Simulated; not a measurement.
# Zr8O24Ba8, r2SCAN +U: a self-consistent calculation at fixed positions

Program: an electronic-structure code (development build), plane waves with its own PAW datasets. The cell is a crystal's, with a point defect. It was generated, and needn't be a real material.

## Input

Lengths are in Å, energies in eV and positions fractional. Keys for the starting density, mixing and convergence are left out.

```yaml
crystal:
  lattice:
    - [8.46848206, 0.0, 0.0]
    - [0.0, 8.46848206, 0.0]
    - [0.0, 0.0, 8.46848206]
  atoms:
    - { symbol: Zr, position: [0.0, 0.0, 0.0] }
    - { symbol: Zr, position: [0.0, 0.0, 0.5] }
    - { symbol: Zr, position: [0.0, 0.5, 0.0] }
    - { symbol: Zr, position: [0.0, 0.5, 0.5] }
    - { symbol: Zr, position: [0.5, 0.0, 0.0] }
    - { symbol: Zr, position: [0.5, 0.0, 0.5] }
    - { symbol: Zr, position: [0.5, 0.5, 0.008117432] }
    - { symbol: Zr, position: [0.5, 0.5, 0.491882568] }
    - { symbol: O, position: [0.25, 0.0, 0.0] }
    - { symbol: O, position: [0.25, 0.0, 0.5] }
    - { symbol: O, position: [0.25, 0.5, 0.0] }
    - { symbol: O, position: [0.25, 0.5, 0.5] }
    - { symbol: O, position: [0.75, 0.0, 0.0] }
    - { symbol: O, position: [0.75, 0.0, 0.5] }
    - { symbol: O, position: [0.75, 0.5, 0.0] }
    - { symbol: O, position: [0.75, 0.5, 0.5] }
    - { symbol: O, position: [0.0, 0.25, 0.0] }
    - { symbol: O, position: [0.0, 0.25, 0.5] }
    - { symbol: O, position: [0.0, 0.75, 0.0] }
    - { symbol: O, position: [0.0, 0.75, 0.5] }
    - { symbol: O, position: [0.5, 0.25, 0.0] }
    - { symbol: O, position: [0.5, 0.25, 0.5] }
    - { symbol: O, position: [0.5, 0.75, 0.0] }
    - { symbol: O, position: [0.5, 0.75, 0.5] }
    - { symbol: O, position: [0.0, 0.0, 0.25] }
    - { symbol: O, position: [0.0, 0.0, 0.75] }
    - { symbol: O, position: [0.0, 0.5, 0.25] }
    - { symbol: O, position: [0.0, 0.5, 0.75] }
    - { symbol: O, position: [0.5, 0.0, 0.25] }
    - { symbol: O, position: [0.5, 0.0, 0.75] }
    - { symbol: O, position: [0.5, 0.5, 0.25] }
    - { symbol: O, position: [0.5, 0.5, 0.75], spin: 1.0 }
    - { symbol: Ba, position: [0.25, 0.25, 0.25] }
    - { symbol: Ba, position: [0.25, 0.25, 0.75] }
    - { symbol: Ba, position: [0.25, 0.75, 0.25] }
    - { symbol: Ba, position: [0.25, 0.75, 0.75] }
    - { symbol: Ba, position: [0.75, 0.25, 0.25] }
    - { symbol: Ba, position: [0.75, 0.25, 0.75] }
    - { symbol: Ba, position: [0.75, 0.75, 0.25] }
    - { symbol: Ba, position: [0.75, 0.75, 0.75] }
kpoints:
  mp_grid: { grid: [2, 2, 2], shift: [0.5, 0.5, 0.5] }
magnetization:
  spin_polarized: true
scf:
  occupations: { method: fermi_dirac }
hamiltonian:
  pseudopotentials: { kind: paw }
  xc: r2scan
  hubbard:
    projectors: all-electron-ortho-atomic
    sites: [{ species: O, l: p, u_eff: 8.81 }]
basis:
  ecutwfc: 500
total_charge: 1
```

## Result

- Free energy: -94942.9192 eV per cell, -2373.5730 eV per atom (its zero depends on the PAW datasets)
- Energy extrapolated to zero smearing: -94942.9192 eV per cell
- Valence electrons: 319
- k-points at the start of the run: 4 (the crystal's symmetry wasn't imposed)
- Spin: collinear

Electrons near each atom are the smooth valence density's integral over a sphere (radii in Å: Zr 1.40, O 0.95, Ba 1.40). The spheres may overlap, only waves up to 11 Å⁻¹ are summed, and the values aren't ionic charges. The spin moments are the program's own, from other spheres that don't overlap.

| Atom | Electrons | Spin moment, μB |
|---|---|---|
| Zr 1 | 10.04 | 0.00 |
| Zr 2 | 10.04 | 0.00 |
| Zr 3 | 10.04 | 0.00 |
| Zr 4 | 10.04 | 0.00 |
| Zr 5 | 10.04 | 0.00 |
| Zr 6 | 10.04 | 0.00 |
| Zr 7 | 10.07 | -0.01 |
| Zr 8 | 10.07 | -0.01 |
| O 9 | 5.86 | 0.00 |
| O 10 | 5.86 | 0.00 |
| O 11 | 5.86 | 0.01 |
| O 12 | 5.86 | 0.01 |
| O 13 | 5.86 | 0.00 |
| O 14 | 5.86 | 0.00 |
| O 15 | 5.86 | 0.01 |
| O 16 | 5.86 | 0.01 |
| O 17 | 5.86 | 0.00 |
| O 18 | 5.86 | 0.00 |
| O 19 | 5.86 | 0.00 |
| O 20 | 5.86 | 0.00 |
| O 21 | 5.86 | 0.01 |
| O 22 | 5.86 | 0.01 |
| O 23 | 5.86 | 0.01 |
| O 24 | 5.86 | 0.01 |
| O 25 | 5.86 | 0.00 |
| O 26 | 5.86 | 0.00 |
| O 27 | 5.86 | 0.00 |
| O 28 | 5.86 | 0.00 |
| O 29 | 5.86 | 0.00 |
| O 30 | 5.86 | 0.00 |
| O 31 | 5.90 | 0.00 |
| O 32 | 5.57 | 0.84 |
| Ba 33 | 7.31 | 0.00 |
| Ba 34 | 7.31 | 0.01 |
| Ba 35 | 7.31 | 0.00 |
| Ba 36 | 7.31 | 0.00 |
| Ba 37 | 7.31 | 0.00 |
| Ba 38 | 7.31 | 0.00 |
| Ba 39 | 7.31 | 0.00 |
| Ba 40 | 7.31 | 0.01 |

Long-wave Fourier components of the smooth valence density, as its integral over the cell times exp(-iG·r), in electrons:

| h k l | d, Å | Re | Im |
|---|---|---|---|
| 0 0 1 | 8.469 | 0.00 | -1.31 |
| 0 1 0 | 8.469 | 0.34 | 0.00 |
| 1 0 0 | 8.469 | 0.34 | 0.00 |
| 0 1 1 | 5.988 | 0.00 | 1.23 |
| 0 1 -1 | 5.988 | 0.00 | -1.23 |
| 1 0 1 | 5.988 | 0.00 | 1.23 |
| 1 0 -1 | 5.988 | 0.00 | -1.23 |
| 1 1 0 | 5.988 | -0.32 | 0.00 |
| 1 -1 0 | 5.988 | -0.40 | 0.00 |
| 1 1 1 | 4.889 | 0.00 | -1.13 |
| 1 1 -1 | 4.889 | 0.00 | 1.13 |
| 1 -1 1 | 4.889 | 0.00 | -1.23 |
| 1 -1 -1 | 4.889 | 0.00 | 1.23 |
| 0 0 2 | 4.234 | 61.9 | 0.00 |

This state isn't known to be the ground state.
